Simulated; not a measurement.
# As8Li8, a composed functional: a self-consistent calculation at fixed positions

Program: an electronic-structure code (development build), plane waves with its own PAW datasets. The cell is a known structure type with other elements put in, at an estimated volume. It was generated, and needn't be a real material.

## Input

Lengths are in Å, energies in eV and positions fractional. Keys for the starting density, mixing and convergence are left out.

```yaml
crystal:
  lattice:
    - [5.494864, 0.0, 0.0]
    - [0.0, 7.046823, 0.0]
    - [0.0, 0.0, 7.31977]
  atoms:
    - { symbol: As, position: [0.1382, 0.07269, 0.10084] }
    - { symbol: As, position: [0.3618, 0.92731, 0.60084] }
    - { symbol: As, position: [0.6382, 0.42731, 0.89916] }
    - { symbol: As, position: [0.8618, 0.57269, 0.39916] }
    - { symbol: As, position: [0.8618, 0.92731, 0.89916] }
    - { symbol: As, position: [0.6382, 0.07269, 0.39916] }
    - { symbol: As, position: [0.3618, 0.57269, 0.10084] }
    - { symbol: As, position: [0.1382, 0.42731, 0.60084] }
    - { symbol: Li, position: [0.54145, 0.62021, 0.63546] }
    - { symbol: Li, position: [0.95855, 0.37979, 0.13546] }
    - { symbol: Li, position: [0.04145, 0.87979, 0.36454] }
    - { symbol: Li, position: [0.45855, 0.12021, 0.86454] }
    - { symbol: Li, position: [0.45855, 0.37979, 0.36454] }
    - { symbol: Li, position: [0.04145, 0.62021, 0.86454] }
    - { symbol: Li, position: [0.95855, 0.12021, 0.63546] }
    - { symbol: Li, position: [0.54145, 0.87979, 0.13546] }
kpoints:
  mp_grid: { grid: [4, 3, 3], shift: [0.0, 0.5, 0.5] }
magnetization:
  spin_polarized: false
scf:
  occupations: { method: fermi_dirac }
  lower_state_search: "off"
hamiltonian:
  pseudopotentials: { kind: paw }
  xc: { exchange: r2scan, correlation: pbe }
basis:
  ecutwfc: 500
```

## Result

- Free energy: -40555.9688 eV per cell, -2534.7480 eV per atom (its zero depends on the PAW datasets)
- Energy extrapolated to zero smearing: -40555.7948 eV per cell
- Valence electrons: 144
- k-points at the start of the run: 12
- Spin: not polarised

Electrons near each atom are the smooth valence density's integral over a sphere (radii in Å: As 1.40, Li 1.40). The spheres may overlap, only waves up to 11 Å⁻¹ are summed, and the values aren't ionic charges.

| Atom | Electrons |
|---|---|
| As 1 | 14.09 |
| As 2 | 14.09 |
| As 3 | 14.09 |
| As 4 | 14.09 |
| As 5 | 14.09 |
| As 6 | 14.09 |
| As 7 | 14.09 |
| As 8 | 14.09 |
| Li 9 | 3.00 |
| Li 10 | 3.00 |
| Li 11 | 3.00 |
| Li 12 | 3.00 |
| Li 13 | 3.00 |
| Li 14 | 3.00 |
| Li 15 | 3.00 |
| Li 16 | 3.00 |

Long-wave Fourier components of the smooth valence density, as its integral over the cell times exp(-iG·r), in electrons:

| h k l | d, Å | Re | Im |
|---|---|---|---|
| 1 1 1 | 3.729 | 34.8 | 0.00 |
| 1 1 -1 | 3.729 | 34.8 | 0.00 |
| 1 -1 1 | 3.729 | 34.8 | 0.00 |
| 1 -1 -1 | 3.729 | 34.8 | 0.00 |
| 0 0 2 | 3.660 | 24.9 | 0.00 |
| 0 2 0 | 3.523 | 55.2 | 0.00 |
| 0 2 1 | 3.175 | -27.7 | 0.00 |
| 0 2 -1 | 3.175 | 27.7 | 0.00 |
| 1 0 2 | 3.046 | -55.6 | 0.00 |
| 1 0 -2 | 3.046 | 55.6 | 0.00 |
| 1 1 2 | 2.796 | -30.2 | 0.00 |
| 1 1 -2 | 2.796 | 30.2 | 0.00 |
| 1 -1 2 | 2.796 | 30.2 | 0.00 |
| 1 -1 -2 | 2.796 | -30.2 | 0.00 |

This state isn't known to be the ground state.
